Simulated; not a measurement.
# Os2Ga4, PBE: a self-consistent calculation at fixed positions

Program: an electronic-structure code (development build), plane waves with its own PAW datasets. The cell is strained, with displaced atoms. It was generated, and needn't be a real material.

## Input

Lengths are in Å, energies in eV and positions fractional. Keys for the starting density, mixing and convergence are left out.

```yaml
crystal:
  lattice:
    - [-0.142943, 4.725499, -0.00234]
    - [0.18996, -2.364909, 4.632627]
    - [3.923953, 2.238473, 0.110478]
  atoms:
    - { symbol: Os, position: [0.984291, 0.024435, 0.015242] }
    - { symbol: Os, position: [0.272902, 0.501606, 0.474923] }
    - { symbol: Ga, position: [0.59567, 0.931801, 0.69639] }
    - { symbol: Ga, position: [0.371369, 0.041199, 0.32307] }
    - { symbol: Ga, position: [0.589119, 0.506863, 0.849934] }
    - { symbol: Ga, position: [0.96231, 0.522717, 0.12213] }
kpoints:
  mp_grid: { grid: [5, 4, 5], shift: [0.5, 0.5, 0.5] }
magnetization:
  spin_polarized: false
scf:
  occupations: { method: fermi_dirac }
  lower_state_search: "off"
hamiltonian:
  pseudopotentials: { kind: paw }
  xc: pbe
basis:
  ecutwfc: 420
```

## Result

- Free energy: -37900.7736 eV per cell, -6316.7956 eV per atom (its zero depends on the PAW datasets)
- Energy extrapolated to zero smearing: -37900.7542 eV per cell
- Valence electrons: 84
- k-points at the start of the run: 50
- Spin: not polarised

Electrons near each atom are the smooth valence density's integral over a sphere (radii in Å: Os 1.40, Ga 1.40). The spheres may overlap, only waves up to 11 Å⁻¹ are summed, and the values aren't ionic charges.

| Atom | Electrons |
|---|---|
| Os 1 | 14.90 |
| Os 2 | 14.98 |
| Ga 3 | 12.47 |
| Ga 4 | 12.39 |
| Ga 5 | 12.45 |
| Ga 6 | 12.44 |

Long-wave Fourier components of the smooth valence density, as its integral over the cell times exp(-iG·r), in electrons:

| h k l | d, Å | Re | Im |
|---|---|---|---|
| 0 1 0 | 4.626 | -1.38 | 1.97 |
| 0 0 1 | 3.986 | 5.60 | -1.24 |
| 1 -1 0 | 3.844 | 1.59 | 4.94 |
| 1 0 0 | 3.768 | -4.66 | -3.69 |
| 1 0 1 | 3.674 | 4.02 | 1.84 |
| 1 -1 1 | 3.601 | -1.36 | -0.64 |
| 0 1 1 | 3.103 | -5.45 | -1.20 |
| 0 1 -1 | 2.943 | 4.56 | 0.07 |
| 1 -2 0 | 2.513 | 2.80 | 3.56 |
| 1 1 1 | 2.466 | 9.02 | -0.47 |
| 1 1 0 | 2.450 | -7.90 | -1.46 |
| 1 -2 1 | 2.400 | -6.26 | 5.22 |
| 2 -1 1 | 2.359 | -0.41 | 5.67 |
| 1 -1 -1 | 2.330 | 17.3 | -17.6 |

This state isn't known to be the ground state.
